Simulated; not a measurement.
# TiNaSe2, HSE06: a self-consistent calculation at fixed positions

Program: an electronic-structure code (development build), plane waves with its own PAW datasets. The cell is a known structure type with other elements put in, then strained and with its atoms displaced. It was generated, and needn't be a real material.

## Input

Lengths are in Å, energies in eV and positions fractional. Keys for the starting density, mixing and convergence are left out.

```yaml
crystal:
  lattice:
    - [1.797237, 3.08569, 0.015326]
    - [-1.770358, 3.070171, 0.026054]
    - [-1.800532, 1.065458, 7.02077]
  atoms:
    - { symbol: Ti, position: [0.900636, 0.964783, 0.04756], spin: 1.0 }
    - { symbol: Na, position: [0.507664, 0.094439, 0.522909], spin: 0.0 }
    - { symbol: Se, position: [0.328606, 0.42141, 0.826793], spin: 0.0 }
    - { symbol: Se, position: [0.758021, 0.465248, 0.191718], spin: 0.0 }
kpoints:
  mp_grid: { grid: [6, 6, 3], shift: [0, 0, 0] }
magnetization:
  spin_polarized: true
scf:
  occupations: { method: gaussian, width: 0.1077 }
hamiltonian:
  pseudopotentials: { kind: paw }
  xc: hse06
basis:
  ecutwfc: 420
```

## Result

- Free energy: -14928.5928 eV per cell, -3732.1482 eV per atom (its zero depends on the PAW datasets)
- Energy extrapolated to zero smearing: -14928.5928 eV per cell
- Valence electrons: 53
- k-points at the start of the run: 56
- Spin: collinear
- Total spin moment of the cell: about -1.0 μB

Electrons near each atom are the smooth valence density's integral over a sphere (radii in Å: Ti 1.40, Na 1.40, Se 1.40). The spheres may overlap, only waves up to 11 Å⁻¹ are summed, and the values aren't ionic charges. The spin moments are the program's own, from other spheres that don't overlap.

| Atom | Electrons | Spin moment, μB |
|---|---|---|
| Ti 1 | 11.89 | -0.65 |
| Na 2 | 8.31 | -0.01 |
| Se 3 | 15.35 | 0.02 |
| Se 4 | 15.76 | 0.01 |

Long-wave Fourier components of the smooth valence density, as its integral over the cell times exp(-iG·r), in electrons:

| h k l | d, Å | Re | Im |
|---|---|---|---|
| 0 0 1 | 7.008 | 14.3 | -2.64 |
| 0 0 2 | 3.504 | -2.38 | -4.71 |
| 1 0 0 | 3.066 | -5.37 | 6.13 |
| 0 1 1 | 3.048 | -3.53 | 2.11 |
| 1 1 0 | 3.039 | 1.40 | 9.73 |
| 1 0 -1 | 2.971 | -9.90 | 11.1 |
| 1 1 1 | 2.965 | -8.11 | -1.38 |
| 0 1 0 | 2.942 | -7.58 | -9.64 |
| 1 0 1 | 2.671 | 27.8 | -4.23 |
| 0 1 2 | 2.668 | 25.0 | -3.69 |
| 1 1 -1 | 2.640 | 26.8 | 5.62 |
| 1 1 2 | 2.500 | -12.9 | 7.04 |
| 1 0 -2 | 2.493 | -14.9 | 6.22 |
| 0 1 -1 | 2.468 | -9.38 | 1.58 |

This state isn't known to be the ground state.
